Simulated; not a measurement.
# Sr6Ga2N6, PBE: a self-consistent calculation at fixed positions

Program: an electronic-structure code (development build), plane waves with its own PAW datasets. The cell is strained, with displaced atoms. It was generated, and needn't be a real material.

## Input

Lengths are in Å, energies in eV and positions fractional. Keys for the starting density, mixing and convergence are left out.

```yaml
crystal:
  lattice:
    - [7.496999, 0.020871, -0.02989]
    - [-3.730424, 6.405702, 0.014511]
    - [-0.021322, -0.000357, 5.377825]
  atoms:
    - { symbol: Sr, position: [0.353017, 0.285009, 0.270671] }
    - { symbol: Sr, position: [0.079512, 0.359846, 0.747847] }
    - { symbol: Sr, position: [0.730552, 0.069618, 0.267506] }
    - { symbol: Sr, position: [0.645739, 0.707956, 0.754975] }
    - { symbol: Sr, position: [0.938891, 0.653694, 0.255123] }
    - { symbol: Sr, position: [0.271575, 0.929603, 0.74706] }
    - { symbol: Ga, position: [0.350332, 0.669866, 0.26222] }
    - { symbol: Ga, position: [0.650376, 0.322862, 0.746111] }
    - { symbol: "N", position: [0.107436, 0.409719, 0.240178] }
    - { symbol: "N", position: [0.686708, 0.07582, 0.756298] }
    - { symbol: "N", position: [0.588612, 0.684446, 0.250219] }
    - { symbol: "N", position: [0.916879, 0.602416, 0.741489] }
    - { symbol: "N", position: [0.294223, 0.906504, 0.238776] }
    - { symbol: "N", position: [0.389307, 0.317769, 0.7615] }
kpoints:
  mp_grid: { grid: [3, 3, 4], shift: [0.5, 0.5, 0.5] }
magnetization:
  spin_polarized: false
scf:
  occupations: { method: fermi_dirac }
  lower_state_search: "off"
hamiltonian:
  pseudopotentials: { kind: paw }
  xc: pbe
basis:
  ecutwfc: 420
```

## Result

- Free energy: -31143.0570 eV per cell, -2224.5041 eV per atom (its zero depends on the PAW datasets)
- Energy extrapolated to zero smearing: -31143.0559 eV per cell
- Valence electrons: 116
- k-points at the start of the run: 18
- Spin: not polarised

Electrons near each atom are the smooth valence density's integral over a sphere (radii in Å: Sr 1.40, Ga 1.40, N 1.02). The spheres may overlap, only waves up to 11 Å⁻¹ are summed, and the values aren't ionic charges.

| Atom | Electrons |
|---|---|
| Sr 1 | 8.22 |
| Sr 2 | 8.16 |
| Sr 3 | 8.15 |
| Sr 4 | 8.19 |
| Sr 5 | 8.20 |
| Sr 6 | 8.17 |
| Ga 7 | 13.21 |
| Ga 8 | 12.61 |
| N 9 | 4.81 |
| N 10 | 4.71 |
| N 11 | 4.92 |
| N 12 | 4.73 |
| N 13 | 4.74 |
| N 14 | 4.78 |

Long-wave Fourier components of the smooth valence density, as the integral over the cell of the density times exp(-iG·r), in electrons:

| h k l | d, Å | Re | Im |
|---|---|---|---|
| 1 0 0 | 6.489 | -14.2 | -2.21 |
| 1 -1 0 | 6.457 | -10.2 | 0.83 |
| 0 1 0 | 6.416 | -13.5 | 0.91 |
| 0 0 1 | 5.378 | -2.30 | 0.10 |
| 1 0 -1 | 4.155 | 17.5 | 0.21 |
| 1 -1 -1 | 4.146 | -18.4 | 0.06 |
| 1 0 1 | 4.127 | -16.5 | -0.18 |
| 0 1 -1 | 4.122 | -18.0 | 0.05 |
| 0 1 1 | 4.121 | 18.6 | 0.29 |
| 1 -1 1 | 4.119 | 19.0 | -0.49 |
| 2 -1 0 | 3.748 | -6.44 | -2.04 |
| 1 1 0 | 3.724 | -3.15 | 2.21 |
| 1 -2 0 | 3.706 | -5.28 | -0.67 |
| 2 0 0 | 3.244 | -12.7 | -1.42 |

This state isn't known to be the ground state.
